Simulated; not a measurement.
# GeBaP2O8, r2SCAN: a self-consistent calculation at fixed positions

Program: an electronic-structure code (development build), plane waves with its own PAW datasets. The cell matches entry 1563126 of the Crystallography Open Database, at 0.991 times its volume per atom.

## Input

Lengths are in Å, energies in eV and positions fractional. Keys for the starting density, mixing and convergence are left out.

```yaml
crystal:
  lattice:
    - [3.972071, 2.530537, 0.0]
    - [3.972071, -2.530537, 0.0]
    - [0.66428, 0.0, -7.663633]
  atoms:
    - { symbol: Ge, position: [0.0, 0.0, 0.0] }
    - { symbol: Ba, position: [0.0, 0.0, 0.5] }
    - { symbol: P, position: [0.36962, 0.36962, 0.80495] }
    - { symbol: P, position: [0.63038, 0.63038, 0.19505] }
    - { symbol: O, position: [0.2314, 0.2314, 0.9527] }
    - { symbol: O, position: [0.7686, 0.7686, 0.0473] }
    - { symbol: O, position: [0.3175, 0.3175, 0.6172] }
    - { symbol: O, position: [0.6825, 0.6825, 0.3828] }
    - { symbol: O, position: [0.7288, 0.2294, 0.826] }
    - { symbol: O, position: [0.7706, 0.2712, 0.174] }
    - { symbol: O, position: [0.2712, 0.7706, 0.174] }
    - { symbol: O, position: [0.2294, 0.7288, 0.826] }
kpoints:
  mp_grid: { grid: [4, 4, 3], shift: [0.0, 0.0, 0.0] }
magnetization:
  spin_polarized: false
scf:
  occupations: { method: fermi_dirac, width: 0.0782 }
  lower_state_search: "off"
hamiltonian:
  pseudopotentials: { kind: paw }
  xc: r2scan
basis:
  ecutwfc: 500
```

## Result

- Free energy: -16344.2252 eV per cell, -1362.0188 eV per atom (its zero depends on the PAW datasets)
- Energy extrapolated to zero smearing: -16344.2252 eV per cell
- Valence electrons: 82
- k-points at the start of the run: 17
- Spin: not polarised

Electrons near each atom are the smooth valence density's integral over a sphere (radii in Å: Ge 1.40, Ba 1.40, P 1.39, O 0.95). The spheres may overlap, only waves up to 11 Å⁻¹ are summed, and the values aren't ionic charges.

| Atom | Electrons |
|---|---|
| Ge 1 | 14.72 |
| Ba 2 | 7.32 |
| P 3 | 9.80 |
| P 4 | 9.80 |
| O 5 | 6.03 |
| O 6 | 6.03 |
| O 7 | 5.90 |
| O 8 | 5.90 |
| O 9 | 5.99 |
| O 10 | 5.99 |
| O 11 | 5.99 |
| O 12 | 5.99 |

Long-wave Fourier components of the smooth valence density, as its integral over the cell times exp(-iG·r), in electrons:

| h k l | d, Å | Re | Im |
|---|---|---|---|
| 0 0 1 | 7.664 | 20.5 | 0.00 |
| 0 1 0 | 4.264 | 9.77 | 0.00 |
| 1 0 0 | 4.264 | 9.77 | 0.00 |
| 1 1 0 | 3.957 | 18.4 | 0.00 |
| 0 0 2 | 3.832 | 9.63 | 0.00 |
| 0 1 1 | 3.802 | 21.2 | 0.00 |
| 1 0 1 | 3.802 | 21.2 | 0.00 |
| 0 1 -1 | 3.654 | -3.19 | 0.00 |
| 1 0 -1 | 3.654 | -3.19 | 0.00 |
| 1 1 1 | 3.647 | -2.96 | 0.00 |
| 1 1 -1 | 3.398 | 22.2 | 0.00 |
| 0 1 2 | 2.918 | 12.5 | 0.00 |
| 1 0 2 | 2.918 | 12.5 | 0.00 |
| 1 1 2 | 2.880 | -2.68 | 0.00 |

This state isn't known to be the ground state.
